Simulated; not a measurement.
# O6Sr2CdTe, PBE: a self-consistent calculation at fixed positions

Program: an electronic-structure code (development build), plane waves with its own PAW datasets. The cell is a known structure type with other elements put in, at an estimated volume. It was generated, and needn't be a real material.

## Input

Lengths are in Å, energies in eV and positions fractional. Keys for the starting density, mixing and convergence are left out.

```yaml
crystal:
  lattice:
    - [0.0, 5.571713, 0.0]
    - [5.571713, 0.0, 0.0]
    - [2.785857, 2.785857, -4.343039]
  atoms:
    - { symbol: O, position: [0.206, 0.297, 0.0] }
    - { symbol: O, position: [0.297, 0.794, 0.0] }
    - { symbol: O, position: [0.794, 0.703, 0.0] }
    - { symbol: O, position: [0.703, 0.206, 0.0] }
    - { symbol: O, position: [0.28, 0.28, 0.44] }
    - { symbol: O, position: [0.72, 0.72, 0.56] }
    - { symbol: Sr, position: [0.75, 0.25, 0.5] }
    - { symbol: Sr, position: [0.25, 0.75, 0.5] }
    - { symbol: Cd, position: [0.0, 0.0, 0.0] }
    - { symbol: Te, position: [0.5, 0.5, 0.0] }
kpoints:
  mp_grid: { grid: [4, 4, 4], shift: [0.0, 0.0, 0.5] }
magnetization:
  spin_polarized: false
scf:
  occupations: { method: fermi_dirac }
  lower_state_search: "off"
hamiltonian:
  pseudopotentials: { kind: paw }
  xc: pbe
basis:
  ecutwfc: 420
```

## Result

- Free energy: -25730.4296 eV per cell, -2573.0430 eV per atom (its zero depends on the PAW datasets)
- Energy extrapolated to zero smearing: -25730.4295 eV per cell
- Valence electrons: 92
- k-points at the start of the run: 12
- Spin: not polarised

Electrons near each atom are the smooth valence density's integral over a sphere (radii in Å: O 0.95, Sr 1.40, Cd 1.40, Te 1.40). The spheres may overlap, only waves up to 11 Å⁻¹ are summed, and the values aren't ionic charges.

| Atom | Electrons |
|---|---|
| O 1 | 5.75 |
| O 2 | 5.75 |
| O 3 | 5.75 |
| O 4 | 5.75 |
| O 5 | 5.73 |
| O 6 | 5.73 |
| Sr 7 | 8.01 |
| Sr 8 | 8.01 |
| Cd 9 | 19.34 |
| Te 10 | 15.11 |

Long-wave Fourier components of the smooth valence density, as its integral over the cell times exp(-iG·r), in electrons:

| h k l | d, Å | Re | Im |
|---|---|---|---|
| 0 1 0 | 4.690 | 2.22 | 0.00 |
| 1 0 0 | 4.690 | 2.22 | 0.00 |
| 0 1 1 | 4.690 | 2.22 | 0.00 |
| 1 0 1 | 4.690 | 2.22 | 0.00 |
| 0 0 1 | 4.343 | 26.3 | 0.00 |
| 1 1 1 | 3.940 | 23.1 | 0.00 |
| 1 -1 0 | 3.940 | 23.1 | 0.00 |
| 1 1 0 | 2.918 | 21.3 | 0.00 |
| 1 -1 1 | 2.918 | 21.3 | 0.00 |
| 1 -1 -1 | 2.918 | 21.3 | 0.00 |
| 1 1 2 | 2.918 | 21.3 | 0.00 |
| 0 2 1 | 2.786 | 24.0 | 0.00 |
| 2 0 1 | 2.786 | 24.0 | 0.00 |
| 0 1 -1 | 2.569 | 8.24 | 0.00 |

This state isn't known to be the ground state.
